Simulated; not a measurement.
# O4Yb2H2, r2SCAN +U: a self-consistent calculation at fixed positions

Program: an electronic-structure code (development build), plane waves with its own PAW datasets. The cell is a known structure type with other elements put in, at an estimated volume. It was generated, and needn't be a real material.

## Input

Lengths are in Å, energies in eV and positions fractional. Keys for the starting density, mixing and convergence are left out.

```yaml
crystal:
  lattice:
    - [5.84870918, 0.0, 0.0]
    - [0.0, 3.56701514, 0.0]
    - [-1.40618114, 0.0, 4.01541286]
  atoms:
    - { symbol: O, position: [0.571, 0.75, 0.755] }
    - { symbol: O, position: [0.429, 0.25, 0.245] }
    - { symbol: Yb, position: [0.1918, 0.75, 0.331], spin: 1.0 }
    - { symbol: Yb, position: [0.8082, 0.25, 0.669], spin: -1.0 }
    - { symbol: O, position: [0.058, 0.75, 0.771] }
    - { symbol: O, position: [0.942, 0.25, 0.229] }
    - { symbol: H, position: [0.582, 0.75, 0.988] }
    - { symbol: H, position: [0.418, 0.25, 0.012] }
kpoints:
  mp_grid: { grid: [3, 5, 5], shift: [0.5, 0.5, 0.0] }
magnetization:
  spin_polarized: true
scf:
  occupations: { method: fermi_dirac }
hamiltonian:
  pseudopotentials: { kind: paw }
  xc: r2scan
  hubbard:
    projectors: all-electron-ortho-atomic
    sites: [{ species: Yb, l: f, u_eff: 3.18 }]
basis:
  ecutwfc: 500
```

## Result

- Free energy: -29927.9646 eV per cell, -3740.9956 eV per atom (its zero depends on the PAW datasets)
- Energy extrapolated to zero smearing: -29927.9646 eV per cell
- Valence electrons: 74
- k-points at the start of the run: 24
- Spin: collinear
- Total spin moment of the cell: about 0.0 μB

Electrons near each atom are the smooth valence density's integral over a sphere (radii in Å: O 0.95, Yb 1.40, H 0.66). The spheres may overlap, only waves up to 11 Å⁻¹ are summed, and the values aren't ionic charges. The spin moments are the program's own, from other spheres that don't overlap.

| Atom | Electrons | Spin moment, μB |
|---|---|---|
| O 1 | 5.91 | 0.00 |
| O 2 | 5.91 | 0.00 |
| Yb 3 | 22.05 | 0.97 |
| Yb 4 | 22.05 | -0.97 |
| O 5 | 5.78 | 0.00 |
| O 6 | 5.78 | 0.00 |
| H 7 | 1.04 | 0.00 |
| H 8 | 1.04 | 0.00 |

Long-wave Fourier components of the smooth valence density, as its integral over the cell times exp(-iG·r), in electrons:

| h k l | d, Å | Re | Im |
|---|---|---|---|
| 1 0 0 | 5.520 | 14.0 | 0.00 |
| 0 0 1 | 4.015 | -15.2 | 0.00 |
| 1 0 -1 | 3.922 | 24.6 | 0.00 |
| 1 1 0 | 2.996 | 29.3 | 0.00 |
| 1 -1 0 | 2.996 | -29.3 | 0.00 |
| 1 0 1 | 2.832 | -31.9 | 0.00 |
| 2 0 0 | 2.760 | -10.6 | 0.00 |
| 2 0 -1 | 2.735 | 18.1 | 0.00 |
| 0 1 1 | 2.667 | 9.40 | 0.00 |
| 0 1 -1 | 2.667 | -9.40 | 0.00 |
| 1 1 -1 | 2.639 | -23.1 | 0.00 |
| 1 -1 -1 | 2.639 | 23.1 | 0.00 |
| 1 1 1 | 2.218 | -4.03 | 0.00 |
| 1 -1 1 | 2.218 | 4.03 | 0.00 |

This state isn't known to be the ground state.
